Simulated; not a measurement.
# In2V4O8, PBE +U: a self-consistent calculation at fixed positions

Program: an electronic-structure code (development build), plane waves with its own PAW datasets. The cell is a known structure type with other elements put in, then strained and with its atoms displaced. It was generated, and needn't be a real material.

## Input

Lengths are in Å, energies in eV and positions fractional. Keys for the starting density, mixing and convergence are left out.

```yaml
crystal:
  lattice:
    - [0.0183, 4.232953, 4.213357]
    - [4.230861, -0.002765, 4.234423]
    - [4.217729, 4.240886, 0.010367]
  atoms:
    - { symbol: In, position: [0.007893, 0.960854, 0.991459] }
    - { symbol: In, position: [0.250778, 0.258679, 0.25881] }
    - { symbol: V, position: [0.660859, 0.578117, 0.617026] }
    - { symbol: V, position: [0.113747, 0.651185, 0.599474] }
    - { symbol: V, position: [0.641465, 0.676897, 0.080175] }
    - { symbol: V, position: [0.628514, 0.133492, 0.628818] }
    - { symbol: O, position: [0.385034, 0.400876, 0.387463] }
    - { symbol: O, position: [0.376991, 0.903727, 0.848613] }
    - { symbol: O, position: [0.40382, 0.404705, 0.860589] }
    - { symbol: O, position: [0.883849, 0.368159, 0.891375] }
    - { symbol: O, position: [0.899625, 0.386523, 0.361013] }
    - { symbol: O, position: [0.860531, 0.882402, 0.893502] }
    - { symbol: O, position: [0.406779, 0.868661, 0.37523] }
    - { symbol: O, position: [0.875779, 0.813791, 0.413896] }
kpoints:
  mp_grid: { grid: [4, 4, 4], shift: [0.0, 0.0, 0.0] }
magnetization:
  spin_polarized: true
scf:
  occupations: { method: tetrahedron }
hamiltonian:
  pseudopotentials: { kind: paw }
  xc: pbe
  hubbard:
    projectors: all-electron-ortho-atomic
    sites: [{ species: V, l: d, u_eff: 2.28 }]
basis:
  ecutwfc: 420
```

## Result

- Free energy: -27376.6261 eV per cell, -1955.4733 eV per atom (its zero depends on the PAW datasets)
- Valence electrons: 126
- k-points at the start of the run: 36
- Spin: collinear
- Total spin moment of the cell: about 0.0 μB

Electrons near each atom are the smooth valence density's integral over a sphere (radii in Å: In 1.40, V 1.40, O 0.95). The spheres may overlap, only waves up to 11 Å⁻¹ are summed, and the values aren't ionic charges. The spin moments are the program's own, from other spheres that don't overlap.

| Atom | Electrons | Spin moment, μB |
|---|---|---|
| In 1 | 13.36 | 0.00 |
| In 2 | 12.90 | 0.00 |
| V 3 | 13.15 | 1.43 |
| V 4 | 12.79 | -1.67 |
| V 5 | 12.76 | -1.53 |
| V 6 | 12.46 | 1.98 |
| O 7 | 5.80 | 0.01 |
| O 8 | 5.83 | -0.01 |
| O 9 | 5.84 | 0.00 |
| O 10 | 5.74 | 0.03 |
| O 11 | 5.97 | 0.00 |
| O 12 | 6.18 | 0.00 |
| O 13 | 5.80 | 0.01 |
| O 14 | 5.87 | -0.03 |

Long-wave Fourier components of the smooth valence density, as its integral over the cell times exp(-iG·r), in electrons:

| h k l | d, Å | Re | Im |
|---|---|---|---|
| 0 1 0 | 4.892 | -6.31 | 9.54 |
| 1 1 1 | 4.888 | -4.91 | 1.00 |
| 0 0 1 | 4.871 | -6.02 | 7.47 |
| 1 0 0 | 4.859 | -2.86 | 8.66 |
| 1 0 1 | 4.238 | -4.85 | 0.38 |
| 1 1 0 | 4.219 | -4.21 | 2.78 |
| 0 1 1 | 4.215 | 6.43 | 4.21 |
| 0 1 -1 | 2.994 | 16.4 | 1.18 |
| 1 2 1 | 2.993 | 13.1 | -2.61 |
| 1 1 2 | 2.990 | 14.8 | 1.79 |
| 1 -1 0 | 2.987 | 13.3 | -5.81 |
| 2 1 1 | 2.986 | 14.2 | -3.55 |
| 1 0 -1 | 2.971 | 15.4 | 3.60 |
| 1 -1 1 | 2.556 | 22.9 | -9.49 |

This state isn't known to be the ground state.
